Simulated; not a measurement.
# Ga2CaAl2, PBE: a self-consistent calculation at fixed positions

Program: an electronic-structure code (development build), plane waves with its own PAW datasets. The cell is a slab in vacuum. It was generated, and needn't be a real material.

## Input

Lengths are in Å, energies in eV and positions fractional. Keys for the starting density, mixing and convergence are left out.

```yaml
crystal:
  lattice:
    - [6.127423, 0.0, 0.0]
    - [-0.062652, -5.928932, 0.0]
    - [0.0, 0.0, 10.436996]
  atoms:
    - { symbol: Ga, position: [0.270654, 0.237666, 0.059002] }
    - { symbol: Ga, position: [0.93159, 0.247754, 0.174866] }
    - { symbol: Ca, position: [0.131374, 0.722445, 0.121115] }
    - { symbol: Al, position: [0.612848, 0.035239, 0.117535] }
    - { symbol: Al, position: [0.605973, 0.509462, 0.114046] }
kpoints:
  mp_grid: { grid: [3, 3, 1], shift: [0.5, 0.5, 0.0] }
magnetization:
  spin_polarized: false
scf:
  occupations: { method: fermi_dirac, width: 0.0476 }
  lower_state_search: "off"
hamiltonian:
  pseudopotentials: { kind: paw }
  xc: pbe
basis:
  ecutwfc: 420
```

## Result

- Free energy: -10456.0795 eV per cell, -2091.2159 eV per atom (its zero depends on the PAW datasets)
- Energy extrapolated to zero smearing: -10456.0687 eV per cell
- Valence electrons: 42
- k-points at the start of the run: 5
- Spin: not polarised

Electrons near each atom are the smooth valence density's integral over a sphere (radii in Å: Ga 1.40, Ca 1.40, Al 1.40). The spheres may overlap, only waves up to 11 Å⁻¹ are summed, and the values aren't ionic charges.

| Atom | Electrons |
|---|---|
| Ga 1 | 12.04 |
| Ga 2 | 12.08 |
| Ca 3 | 8.36 |
| Al 4 | 1.97 |
| Al 5 | 1.89 |

Long-wave Fourier components of the smooth valence density, as its integral over the cell times exp(-iG·r), in electrons:

| h k l | d, Å | Re | Im |
|---|---|---|---|
| 0 0 1 | 10.437 | 28.1 | -25.6 |
| 1 0 0 | 6.127 | 11.5 | -10.2 |
| 0 1 0 | 5.929 | -0.39 | -15.7 |
| 1 0 1 | 5.284 | 2.79 | -21.3 |
| 1 0 -1 | 5.284 | 7.46 | -0.34 |
| 0 0 2 | 5.218 | 2.51 | -28.3 |
| 0 1 1 | 5.155 | -9.25 | -9.86 |
| 0 1 -1 | 5.155 | 8.97 | -10.8 |
| 1 -1 0 | 4.283 | 0.20 | 3.73 |
| 1 1 0 | 4.238 | -1.70 | -3.39 |
| 1 0 2 | 3.973 | -13.6 | -19.8 |
| 1 0 -2 | 3.973 | 0.57 | -0.59 |
| 1 -1 1 | 3.963 | 8.45 | 3.62 |
| 1 -1 -1 | 3.963 | -1.72 | -4.28 |

This state isn't known to be the ground state.
